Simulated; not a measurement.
# Sc3Ag3Sn3, PBE: a self-consistent calculation at fixed positions

Program: an electronic-structure code (development build), plane waves with its own PAW datasets. The cell is strained, with displaced atoms. It was generated, and needn't be a real material.

## Input

Lengths are in Å, energies in eV and positions fractional. Keys for the starting density, mixing and convergence are left out.

```yaml
crystal:
  lattice:
    - [3.547134, 6.226701, -0.031132]
    - [-3.564147, 6.236523, -0.025126]
    - [-0.003679, -0.0199, 4.382394]
  atoms:
    - { symbol: Sc, position: [0.592056, 0.418728, 0.519728] }
    - { symbol: Sc, position: [0.398143, 0.009358, 0.469431] }
    - { symbol: Sc, position: [0.010122, 0.559271, 0.446933] }
    - { symbol: Ag, position: [0.250998, 0.757153, 0.953343] }
    - { symbol: Ag, position: [0.749431, 0.983914, 0.972985] }
    - { symbol: Ag, position: [0.018997, 0.223439, 0.021954] }
    - { symbol: Sn, position: [0.707722, 0.626677, 0.01491] }
    - { symbol: Sn, position: [0.312176, 0.355688, 0.045218] }
    - { symbol: Sn, position: [0.958808, 0.010893, 0.526471] }
kpoints:
  mp_grid: { grid: [3, 3, 4], shift: [0.5, 0.5, 0.5] }
magnetization:
  spin_polarized: false
scf:
  occupations: { method: fermi_dirac }
  lower_state_search: "off"
hamiltonian:
  pseudopotentials: { kind: paw }
  xc: pbe
basis:
  ecutwfc: 420
```

## Result

- Free energy: -47254.4053 eV per cell, -5250.4895 eV per atom (its zero depends on the PAW datasets)
- Energy extrapolated to zero smearing: -47254.3574 eV per cell
- Valence electrons: 132
- k-points at the start of the run: 18
- Spin: not polarised

Electrons near each atom are the smooth valence density's integral over a sphere (radii in Å: Sc 1.40, Ag 1.40, Sn 1.40). The spheres may overlap, only waves up to 11 Å⁻¹ are summed, and the values aren't ionic charges.

| Atom | Electrons |
|---|---|
| Sc 1 | 9.46 |
| Sc 2 | 9.34 |
| Sc 3 | 9.58 |
| Ag 4 | 18.13 |
| Ag 5 | 18.18 |
| Ag 6 | 18.25 |
| Sn 7 | 12.50 |
| Sn 8 | 12.51 |
| Sn 9 | 12.49 |

Long-wave Fourier components of the smooth valence density, as the integral over the cell of the density times exp(-iG·r), in electrons:

| h k l | d, Å | Re | Im |
|---|---|---|---|
| 1 1 0 | 6.231 | 8.93 | -0.39 |
| 0 1 0 | 6.184 | 9.17 | -1.47 |
| 1 0 0 | 6.169 | 14.7 | 0.48 |
| 0 0 1 | 4.382 | 32.0 | -0.50 |
| 1 1 -1 | 3.600 | 1.89 | -12.6 |
| 1 2 0 | 3.591 | 4.74 | 15.1 |
| 2 1 0 | 3.583 | 1.39 | -12.4 |
| 1 0 -1 | 3.583 | 5.73 | -0.95 |
| 0 1 -1 | 3.581 | 7.39 | -3.32 |
| 0 1 1 | 3.570 | -5.36 | 8.88 |
| 1 1 1 | 3.569 | -3.20 | 9.93 |
| 1 0 1 | 3.563 | 1.71 | -3.50 |
| 1 -1 0 | 3.556 | 8.30 | 14.8 |
| 2 2 0 | 3.116 | -0.21 | -1.97 |

This state isn't known to be the ground state.
